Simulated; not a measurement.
# OsTe6K, r2SCAN: a self-consistent calculation at fixed positions

Program: an electronic-structure code (development build), plane waves with its own PAW datasets. The cell is a known structure type with other elements put in, then strained and with its atoms displaced. It was generated, and needn't be a real material.

## Input

Lengths are in Å, energies in eV and positions fractional. Keys for the starting density, mixing and convergence are left out.

```yaml
crystal:
  lattice:
    - [6.767959, 0.284275, 0.172505]
    - [-0.563861, 6.158749, -0.096839]
    - [-0.716797, -0.994823, 6.37611]
  atoms:
    - { symbol: Os, position: [0.983627, 0.023467, 0.006477] }
    - { symbol: Te, position: [0.685309, 0.811635, 0.113789] }
    - { symbol: Te, position: [0.118376, 0.73228, 0.771649] }
    - { symbol: Te, position: [0.807969, 0.092743, 0.712467] }
    - { symbol: Te, position: [0.258621, 0.226366, 0.937515] }
    - { symbol: Te, position: [0.912803, 0.28573, 0.240587] }
    - { symbol: Te, position: [0.187029, 0.891202, 0.257064] }
    - { symbol: K, position: [0.469302, 0.518601, 0.517529] }
kpoints:
  mp_grid: { grid: [3, 3, 3], shift: [0.0, 0.0, 0.5] }
magnetization:
  spin_polarized: false
scf:
  occupations: { method: fermi_dirac }
  lower_state_search: "off"
hamiltonian:
  pseudopotentials: { kind: paw }
  xc: r2scan
basis:
  ecutwfc: 500
```

## Result

- Free energy: -54902.1359 eV per cell, -6862.7670 eV per atom (its zero depends on the PAW datasets)
- Energy extrapolated to zero smearing: -54902.0195 eV per cell
- Valence electrons: 121
- k-points at the start of the run: 14
- Spin: not polarised

Electrons near each atom are the smooth valence density's integral over a sphere (radii in Å: Os 1.40, Te 1.40, K 1.40). The spheres may overlap, only waves up to 11 Å⁻¹ are summed, and the values aren't ionic charges.

| Atom | Electrons |
|---|---|
| Os 1 | 16.47 |
| Te 2 | 14.07 |
| Te 3 | 14.16 |
| Te 4 | 14.31 |
| Te 5 | 14.28 |
| Te 6 | 14.48 |
| Te 7 | 14.25 |
| K 8 | 7.81 |

Long-wave Fourier components of the smooth valence density, as its integral over the cell times exp(-iG·r), in electrons:

| h k l | d, Å | Re | Im |
|---|---|---|---|
| 1 0 0 | 6.733 | 33.0 | -3.16 |
| 0 0 1 | 6.379 | 28.7 | -3.98 |
| 0 1 0 | 6.095 | 31.0 | -0.58 |
| 1 0 -1 | 4.883 | 10.9 | -3.07 |
| 0 1 -1 | 4.817 | 18.9 | -1.37 |
| 1 -1 0 | 4.673 | 15.1 | 12.6 |
| 1 0 1 | 4.414 | 19.2 | -3.39 |
| 1 1 0 | 4.379 | 25.7 | -1.74 |
| 0 1 1 | 4.086 | 21.7 | -4.50 |
| 1 1 -1 | 3.964 | 16.3 | -8.25 |
| 1 -1 1 | 3.873 | 20.5 | 1.72 |
| 1 -1 -1 | 3.674 | 20.0 | 2.80 |
| 2 0 0 | 3.367 | -11.5 | -3.70 |
| 1 1 1 | 3.336 | -41.7 | 2.26 |

This state isn't known to be the ground state.
